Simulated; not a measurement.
# Au2S2Yb4, a composed functional: a self-consistent calculation at fixed positions

Program: an electronic-structure code (development build), plane waves with its own PAW datasets. The cell is a known structure type with other elements put in, then strained and with its atoms displaced. It was generated, and needn't be a real material.

## Input

Lengths are in Å, energies in eV and positions fractional. Keys for the starting density, mixing and convergence are left out.

```yaml
crystal:
  lattice:
    - [3.738614, -0.039452, -0.058574]
    - [1.968223, -9.205941, -0.00899]
    - [0.081046, 0.011201, -5.283976]
  atoms:
    - { symbol: Au, position: [0.018282, 0.887239, 0.690205] }
    - { symbol: Au, position: [0.957579, 0.057787, 0.256812] }
    - { symbol: S, position: [0.829403, 0.408913, 0.752242] }
    - { symbol: S, position: [0.218655, 0.602665, 0.264665] }
    - { symbol: Yb, position: [0.244244, 0.573782, 0.774468] }
    - { symbol: Yb, position: [0.847963, 0.438759, 0.229334] }
    - { symbol: Yb, position: [0.404356, 0.181783, 0.831241] }
    - { symbol: Yb, position: [0.670853, 0.787807, 0.277714] }
kpoints:
  mp_grid: { grid: [5, 2, 4], shift: [0.0, 0.5, 0.5] }
magnetization:
  spin_polarized: false
scf:
  occupations: { method: fermi_dirac }
  lower_state_search: "off"
hamiltonian:
  pseudopotentials: { kind: paw }
  xc: { exchange: { pbe: 0.79, b88: 0.21 }, correlation: lyp }
basis:
  ecutwfc: 420
```

## Result

- Free energy: -83268.3084 eV per cell, -10408.5385 eV per atom (its zero depends on the PAW datasets)
- Energy extrapolated to zero smearing: -83268.1591 eV per cell
- Valence electrons: 146
- k-points at the start of the run: 20
- Spin: not polarised

Electrons near each atom are the smooth valence density's integral over a sphere (radii in Å: Au 1.40, S 1.32, Yb 1.40). The spheres may overlap, only waves up to 11 Å⁻¹ are summed, and the values aren't ionic charges.

| Atom | Electrons |
|---|---|
| Au 1 | 17.86 |
| Au 2 | 17.82 |
| S 3 | 5.75 |
| S 4 | 5.92 |
| Yb 5 | 22.47 |
| Yb 6 | 22.50 |
| Yb 7 | 22.02 |
| Yb 8 | 22.26 |

Long-wave Fourier components of the smooth valence density, as its integral over the cell times exp(-iG·r), in electrons:

| h k l | d, Å | Re | Im |
|---|---|---|---|
| 0 1 0 | 9.185 | -5.25 | 8.74 |
| 0 0 1 | 5.282 | 5.47 | -3.54 |
| 0 2 0 | 4.592 | 12.5 | -3.27 |
| 0 1 -1 | 4.588 | -15.3 | -15.1 |
| 0 1 1 | 4.569 | 2.18 | -15.9 |
| 1 1 0 | 3.677 | -3.19 | 9.57 |
| 1 0 0 | 3.646 | 16.6 | 4.09 |
| 0 2 -1 | 3.474 | -19.7 | -8.40 |
| 0 2 1 | 3.457 | 18.0 | -16.8 |
| 1 2 0 | 3.220 | -3.72 | 13.5 |
| 1 -1 0 | 3.160 | 6.49 | -0.86 |
| 0 3 0 | 3.062 | -36.2 | -7.38 |
| 1 1 1 | 3.061 | -52.7 | 12.8 |
| 1 0 1 | 3.046 | 42.9 | -20.0 |

This state isn't known to be the ground state.
